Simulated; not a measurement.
# Tl6Zr2, r2SCAN: a self-consistent calculation at fixed positions

Program: an electronic-structure code (development build), plane waves with its own PAW datasets. The cell is a known structure type with other elements put in, then strained and with its atoms displaced. It was generated, and needn't be a real material.

## Input

Lengths are in Å, energies in eV and positions fractional. Keys for the starting density, mixing and convergence are left out.

```yaml
crystal:
  lattice:
    - [7.003208, -0.019024, -0.012542]
    - [-3.518079, 5.893236, 0.113225]
    - [-0.010166, 0.100107, 5.69967]
  atoms:
    - { symbol: Tl, position: [0.813227, 0.639011, 0.24121] }
    - { symbol: Tl, position: [0.16133, 0.825898, 0.74796] }
    - { symbol: Tl, position: [0.338384, 0.166232, 0.256635] }
    - { symbol: Tl, position: [0.170915, 0.34839, 0.758451] }
    - { symbol: Tl, position: [0.817423, 0.16164, 0.242612] }
    - { symbol: Tl, position: [0.65796, 0.830793, 0.744908] }
    - { symbol: Zr, position: [0.324498, 0.666489, 0.248707] }
    - { symbol: Zr, position: [0.666527, 0.32768, 0.748546] }
kpoints:
  mp_grid: { grid: [3, 3, 3], shift: [0.0, 0.0, 0.5] }
magnetization:
  spin_polarized: false
scf:
  occupations: { method: fermi_dirac }
  lower_state_search: "off"
hamiltonian:
  pseudopotentials: { kind: paw }
  xc: r2scan
basis:
  ecutwfc: 500
```

## Result

- Free energy: -77139.4408 eV per cell, -9642.4301 eV per atom (its zero depends on the PAW datasets)
- Energy extrapolated to zero smearing: -77139.3301 eV per cell
- Valence electrons: 102
- k-points at the start of the run: 14
- Spin: not polarised

Electrons near each atom are the smooth valence density's integral over a sphere (radii in Å: Tl 1.40, Zr 1.40). The spheres may overlap, only waves up to 11 Å⁻¹ are summed, and the values aren't ionic charges.

| Atom | Electrons |
|---|---|
| Tl 1 | 11.27 |
| Tl 2 | 11.27 |
| Tl 3 | 11.27 |
| Tl 4 | 11.26 |
| Tl 5 | 11.27 |
| Tl 6 | 11.26 |
| Zr 7 | 9.69 |
| Zr 8 | 9.70 |

Long-wave Fourier components of the smooth valence density, as its integral over the cell times exp(-iG·r), in electrons:

| h k l | d, Å | Re | Im |
|---|---|---|---|
| 1 -1 0 | 6.032 | -2.09 | -0.30 |
| 1 0 0 | 6.003 | -1.25 | 0.76 |
| 0 1 0 | 5.881 | -1.15 | -0.18 |
| 0 0 1 | 5.697 | 0.72 | 0.02 |
| 1 -1 -1 | 4.186 | 3.70 | 0.28 |
| 0 1 1 | 4.167 | -4.34 | -0.23 |
| 1 0 1 | 4.164 | 4.17 | 1.81 |
| 1 0 -1 | 4.101 | -2.38 | -0.84 |
| 1 -1 1 | 4.098 | -3.79 | 0.97 |
| 0 1 -1 | 4.021 | 2.82 | -0.33 |
| 2 -1 0 | 3.502 | -2.45 | -0.26 |
| 1 -2 0 | 3.429 | -2.31 | 0.41 |
| 1 1 0 | 3.413 | -2.26 | 0.56 |
| 2 -2 0 | 3.016 | -26.9 | -0.62 |

This state isn't known to be the ground state.
